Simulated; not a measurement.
# Ag2N2Mn6, PBE: a self-consistent calculation at fixed positions

Program: an electronic-structure code (development build), plane waves with its own PAW datasets. The cell is strained, with displaced atoms. It was generated, and needn't be a real material.

## Input

Lengths are in Å, energies in eV and positions fractional. Keys for the starting density, mixing and convergence are left out.

```yaml
crystal:
  lattice:
    - [3.835358, -0.040085, -3.899496]
    - [-0.043517, 3.914615, -0.003432]
    - [3.96005, -0.046949, 4.024189]
  atoms:
    - { symbol: Ag, position: [0.993479, 0.00889, 0.009074] }
    - { symbol: Ag, position: [0.513205, 0.989447, 0.485478] }
    - { symbol: "N", position: [0.024038, 0.486823, 0.500407] }
    - { symbol: "N", position: [0.495874, 0.501077, 0.982851] }
    - { symbol: Mn, position: [0.240671, 0.495806, 0.747226] }
    - { symbol: Mn, position: [0.737819, 0.494408, 0.260733] }
    - { symbol: Mn, position: [0.007568, 0.998076, 0.48627] }
    - { symbol: Mn, position: [0.48402, 0.993607, 0.983082] }
    - { symbol: Mn, position: [0.267941, 0.499544, 0.260113] }
    - { symbol: Mn, position: [0.757331, 0.534542, 0.76119] }
kpoints:
  mp_grid: { grid: [4, 5, 3], shift: [0.0, 0.5, 0.0] }
magnetization:
  spin_polarized: false
scf:
  occupations: { method: fermi_dirac }
  lower_state_search: "off"
hamiltonian:
  pseudopotentials: { kind: paw }
  xc: pbe
basis:
  ecutwfc: 420
```

## Result

- Free energy: -39340.0942 eV per cell, -3934.0094 eV per atom (its zero depends on the PAW datasets)
- Energy extrapolated to zero smearing: -39339.8066 eV per cell
- Valence electrons: 138
- k-points at the start of the run: 31
- Spin: not polarised

Electrons near each atom are the smooth valence density's integral over a sphere (radii in Å: Ag 1.40, N 1.02, Mn 1.40). The spheres may overlap, only waves up to 11 Å⁻¹ are summed, and the values aren't ionic charges.

| Atom | Electrons |
|---|---|
| Ag 1 | 18.28 |
| Ag 2 | 18.32 |
| N 3 | 5.16 |
| N 4 | 5.12 |
| Mn 5 | 15.21 |
| Mn 6 | 14.76 |
| Mn 7 | 14.92 |
| Mn 8 | 14.91 |
| Mn 9 | 14.93 |
| Mn 10 | 14.81 |

Long-wave Fourier components of the smooth valence density, as its integral over the cell times exp(-iG·r), in electrons:

| h k l | d, Å | Re | Im |
|---|---|---|---|
| 0 0 1 | 5.644 | -1.05 | -1.71 |
| 1 0 0 | 5.468 | -1.07 | -0.62 |
| 1 0 -1 | 3.960 | -2.05 | -1.07 |
| 0 1 0 | 3.914 | -1.78 | 2.30 |
| 1 0 1 | 3.896 | -1.46 | 1.56 |
| 0 1 -1 | 3.242 | 3.38 | 1.11 |
| 1 -1 0 | 3.205 | 3.39 | 2.97 |
| 0 1 1 | 3.191 | -1.56 | -2.67 |
| 1 1 0 | 3.161 | -1.21 | -1.23 |
| 0 0 2 | 2.822 | 9.85 | 9.02 |
| 1 -1 1 | 2.792 | 9.98 | -3.46 |
| 1 1 -1 | 2.785 | 10.2 | 4.40 |
| 1 -1 -1 | 2.782 | 9.94 | -0.71 |
| 2 0 0 | 2.734 | 9.85 | -0.29 |

This state isn't known to be the ground state.
